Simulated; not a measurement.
# O6Mn2Li2, r2SCAN: a self-consistent calculation at fixed positions

Program: an electronic-structure code (development build), plane waves with its own PAW datasets. The cell is a known structure type with other elements put in, at an estimated volume. It was generated, and needn't be a real material.

## Input

Lengths are in Å, energies in eV and positions fractional. Keys for the starting density, mixing and convergence are left out.

```yaml
crystal:
  lattice:
    - [5.05596111, 0.0, 0.0]
    - [-2.52798055, 4.37859567, 0.0]
    - [0.0, -2.91905977, 4.42789745]
  atoms:
    - { symbol: O, position: [0.1243, 0.4999, 0.2499] }
    - { symbol: O, position: [0.75, 0.8743, 0.2499] }
    - { symbol: O, position: [0.3756, 0.1256, 0.2499] }
    - { symbol: O, position: [0.25, 0.1256, 0.7499] }
    - { symbol: O, position: [0.8756, 0.4999, 0.7499] }
    - { symbol: O, position: [0.6243, 0.8743, 0.7499] }
    - { symbol: Mn, position: [0.0, 0.0, 0.0], spin: 4.5 }
    - { symbol: Mn, position: [0.5, 0.0, 0.5], spin: 4.5 }
    - { symbol: Li, position: [0.25, 0.5, 0.75] }
    - { symbol: Li, position: [0.75, 0.5, 0.25] }
kpoints:
  mp_grid: { grid: [4, 5, 4], shift: [0.0, 0.0, 0.0] }
magnetization:
  spin_polarized: true
scf:
  occupations: { method: fermi_dirac, width: 0.0308 }
hamiltonian:
  pseudopotentials: { kind: paw }
  xc: r2scan
basis:
  ecutwfc: 500
```

## Result

- Free energy: -11630.6914 eV per cell, -1163.0691 eV per atom (its zero depends on the PAW datasets)
- Energy extrapolated to zero smearing: -11630.6847 eV per cell
- Valence electrons: 72
- k-points at the start of the run: 42
- Spin: collinear
- Total spin moment of the cell: about 4.0 μB

Electrons near each atom are the smooth valence density's integral over a sphere (radii in Å: O 0.95, Mn 1.40, Li 1.40). The spheres may overlap, only waves up to 11 Å⁻¹ are summed, and the values aren't ionic charges. The spin moments are the program's own, from other spheres that don't overlap.

| Atom | Electrons | Spin moment, μB |
|---|---|---|
| O 1 | 5.62 | -0.28 |
| O 2 | 5.62 | -0.28 |
| O 3 | 5.62 | -0.28 |
| O 4 | 5.62 | -0.28 |
| O 5 | 5.62 | -0.28 |
| O 6 | 5.62 | -0.28 |
| Mn 7 | 15.29 | 2.57 |
| Mn 8 | 15.29 | 2.57 |
| Li 9 | 3.68 | 0.01 |
| Li 10 | 3.68 | 0.01 |

Long-wave Fourier components of the smooth valence density, as its integral over the cell times exp(-iG·r), in electrons:

| h k l | d, Å | Re | Im |
|---|---|---|---|
| 0 1 0 | 3.656 | 22.3 | 0.00 |
| 1 0 -1 | 3.656 | 22.3 | 0.00 |
| 1 -1 1 | 3.656 | 22.3 | 0.00 |
| 1 0 1 | 2.646 | 18.9 | -0.01 |
| 0 1 -2 | 2.646 | 18.9 | 0.01 |
| 1 -1 -1 | 2.646 | 18.9 | 0.01 |
| 1 1 -1 | 2.528 | 10.4 | 0.00 |
| 1 -2 1 | 2.528 | 10.4 | 0.00 |
| 2 -1 0 | 2.528 | 10.4 | 0.00 |
| 0 0 2 | 2.214 | -7.50 | -0.03 |
| 1 1 0 | 2.195 | -16.3 | -0.01 |
| 1 1 -2 | 2.195 | 16.3 | -0.01 |
| 2 -1 1 | 2.195 | 16.3 | 0.01 |
| 1 -2 0 | 2.195 | 16.3 | -0.01 |

This state isn't known to be the ground state.
